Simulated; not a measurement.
# P4K4La2, PBE: a self-consistent calculation at fixed positions

Program: an electronic-structure code (development build), plane waves with its own PAW datasets. The cell is a known structure type with other elements put in, at an estimated volume. It was generated, and needn't be a real material.

## Input

Lengths are in Å, energies in eV and positions fractional. Keys for the starting density, mixing and convergence are left out.

```yaml
crystal:
  lattice:
    - [6.735312, 0.0, 0.0]
    - [3.367656, -7.36486, 0.0]
    - [0.0, 0.0, -6.253083]
  atoms:
    - { symbol: P, position: [0.2822, 0.7764, 0.75] }
    - { symbol: P, position: [0.7178, 0.2236, 0.25] }
    - { symbol: P, position: [0.0586, 0.2236, 0.25] }
    - { symbol: P, position: [0.9414, 0.7764, 0.75] }
    - { symbol: K, position: [0.4194, 0.1612, 0.75] }
    - { symbol: K, position: [0.5806, 0.8388, 0.25] }
    - { symbol: La, position: [0.0, 0.0, 0.0] }
    - { symbol: La, position: [0.0, 0.0, 0.5] }
    - { symbol: K, position: [0.7118, 0.5764, 0.75] }
    - { symbol: K, position: [0.2882, 0.4236, 0.25] }
kpoints:
  mp_grid: { grid: [3, 3, 3], shift: [0.0, 0.5, 0.0] }
magnetization:
  spin_polarized: false
scf:
  occupations: { method: fermi_dirac }
  lower_state_search: "off"
hamiltonian:
  pseudopotentials: { kind: paw }
  xc: pbe
basis:
  ecutwfc: 420
```

## Result

- Free energy: -21672.2647 eV per cell, -2167.2265 eV per atom (its zero depends on the PAW datasets)
- Energy extrapolated to zero smearing: -21672.1759 eV per cell
- Valence electrons: 78
- k-points at the start of the run: 8
- Spin: not polarised

Electrons near each atom are the smooth valence density's integral over a sphere (radii in Å: P 1.39, K 1.40, La 1.40). The spheres may overlap, only waves up to 11 Å⁻¹ are summed, and the values aren't ionic charges.

| Atom | Electrons |
|---|---|
| P 1 | 4.82 |
| P 2 | 4.82 |
| P 3 | 4.82 |
| P 4 | 4.82 |
| K 5 | 7.83 |
| K 6 | 7.83 |
| La 7 | 8.76 |
| La 8 | 8.76 |
| K 9 | 7.96 |
| K 10 | 7.96 |

Long-wave Fourier components of the smooth valence density, as its integral over the cell times exp(-iG·r), in electrons:

| h k l | d, Å | Re | Im |
|---|---|---|---|
| 0 1 0 | 7.365 | 15.4 | 0.00 |
| 1 0 0 | 6.125 | 6.16 | 0.00 |
| 1 1 0 | 6.125 | 6.16 | 0.00 |
| 0 1 1 | 4.767 | -8.70 | 0.00 |
| 0 1 -1 | 4.767 | 8.70 | 0.00 |
| 1 0 1 | 4.376 | -2.42 | 0.00 |
| 1 0 -1 | 4.376 | 2.42 | 0.00 |
| 1 1 1 | 4.376 | 2.42 | 0.00 |
| 1 1 -1 | 4.376 | -2.42 | 0.00 |
| 1 2 0 | 3.968 | 16.7 | 0.00 |
| 1 -1 0 | 3.968 | 16.7 | 0.00 |
| 0 2 0 | 3.682 | 2.77 | 0.00 |
| 2 1 0 | 3.368 | 26.3 | 0.00 |
| 1 2 1 | 3.350 | -23.2 | 0.00 |

This state isn't known to be the ground state.
